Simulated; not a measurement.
# N2F6H6Ga2, PBE: a self-consistent calculation at fixed positions

Program: an electronic-structure code (development build), plane waves with its own PAW datasets. The cell comes from a database entry, at a slightly scaled volume.

## Input

Lengths are in Å, energies in eV and positions fractional. Keys for the starting density, mixing and convergence are left out.

```yaml
crystal:
  lattice:
    - [-5.401527, 0.0, 0.0]
    - [0.0, -5.401527, 0.0]
    - [0.0, 2.700764, 4.892716]
  atoms:
    - { symbol: "N", position: [0.769, 0.34, 0.18] }
    - { symbol: "N", position: [0.231, 0.84, 0.18] }
    - { symbol: F, position: [0.7237, 0.958, 0.416] }
    - { symbol: F, position: [0.2763, 0.458, 0.416] }
    - { symbol: F, position: [0.5, 0.4076, 0.8152] }
    - { symbol: F, position: [0.5, 0.9076, 0.8152] }
    - { symbol: H, position: [0.717293, 0.545503, 0.270156] }
    - { symbol: H, position: [0.282707, 0.724653, 0.270156] }
    - { symbol: H, position: [0.282707, 0.045503, 0.270156] }
    - { symbol: H, position: [0.717293, 0.224653, 0.270156] }
    - { symbol: Ga, position: [0.7495, 0.1532, 0.8064] }
    - { symbol: Ga, position: [0.2505, 0.6532, 0.8064] }
    - { symbol: H, position: [0.935, 0.367, 0.234] }
    - { symbol: H, position: [0.065, 0.867, 0.234] }
    - { symbol: F, position: [0.0, 0.3878, 0.7756] }
    - { symbol: F, position: [0.0, 0.8878, 0.7756] }
kpoints:
  mp_grid: { grid: [4, 4, 4], shift: [0.0, 0.0, 0.0] }
magnetization:
  spin_polarized: false
scf:
  occupations: { method: fermi_dirac }
  lower_state_search: "off"
hamiltonian:
  pseudopotentials: { kind: paw }
  xc: pbe
basis:
  ecutwfc: 420
```

## Result

- Free energy: -13286.2326 eV per cell, -830.3895 eV per atom (its zero depends on the PAW datasets)
- Energy extrapolated to zero smearing: -13286.2326 eV per cell
- Valence electrons: 84
- k-points at the start of the run: 21
- Spin: not polarised

Electrons near each atom are the smooth valence density's integral over a sphere (radii in Å: N 1.02, F 0.96, H 0.66, Ga 1.40). The spheres may overlap, only waves up to 11 Å⁻¹ are summed, and the values aren't ionic charges.

| Atom | Electrons |
|---|---|
| N 1 | 5.73 |
| N 2 | 5.73 |
| F 3 | 6.71 |
| F 4 | 6.71 |
| F 5 | 6.77 |
| F 6 | 6.77 |
| H 7 | 0.95 |
| H 8 | 0.95 |
| H 9 | 0.95 |
| H 10 | 0.95 |
| Ga 11 | 13.34 |
| Ga 12 | 13.34 |
| H 13 | 1.14 |
| H 14 | 1.14 |
| F 15 | 6.77 |
| F 16 | 6.77 |

Long-wave Fourier components of the smooth valence density, as its integral over the cell times exp(-iG·r), in electrons:

| h k l | d, Å | Re | Im |
|---|---|---|---|
| 1 0 0 | 5.402 | -0.41 | 0.00 |
| 0 0 1 | 4.893 | 7.07 | 26.0 |
| 1 0 1 | 3.626 | -0.58 | 0.28 |
| 1 0 -1 | 3.626 | -0.58 | -0.28 |
| 1 1 -1 | 3.558 | 20.6 | -16.8 |
| 1 -1 1 | 3.558 | -20.6 | -16.8 |
| 1 1 0 | 3.558 | 20.6 | 16.8 |
| 1 -1 0 | 3.558 | -20.6 | 16.8 |
| 0 2 -1 | 2.701 | -13.4 | 0.00 |
| 2 0 0 | 2.701 | -13.5 | 0.00 |
| 1 1 -2 | 2.480 | 1.16 | -2.13 |
| 1 -1 2 | 2.480 | -1.16 | -2.13 |
| 1 1 1 | 2.480 | 1.16 | 2.13 |
| 1 -1 -1 | 2.480 | -1.16 | 2.13 |

This state isn't known to be the ground state.
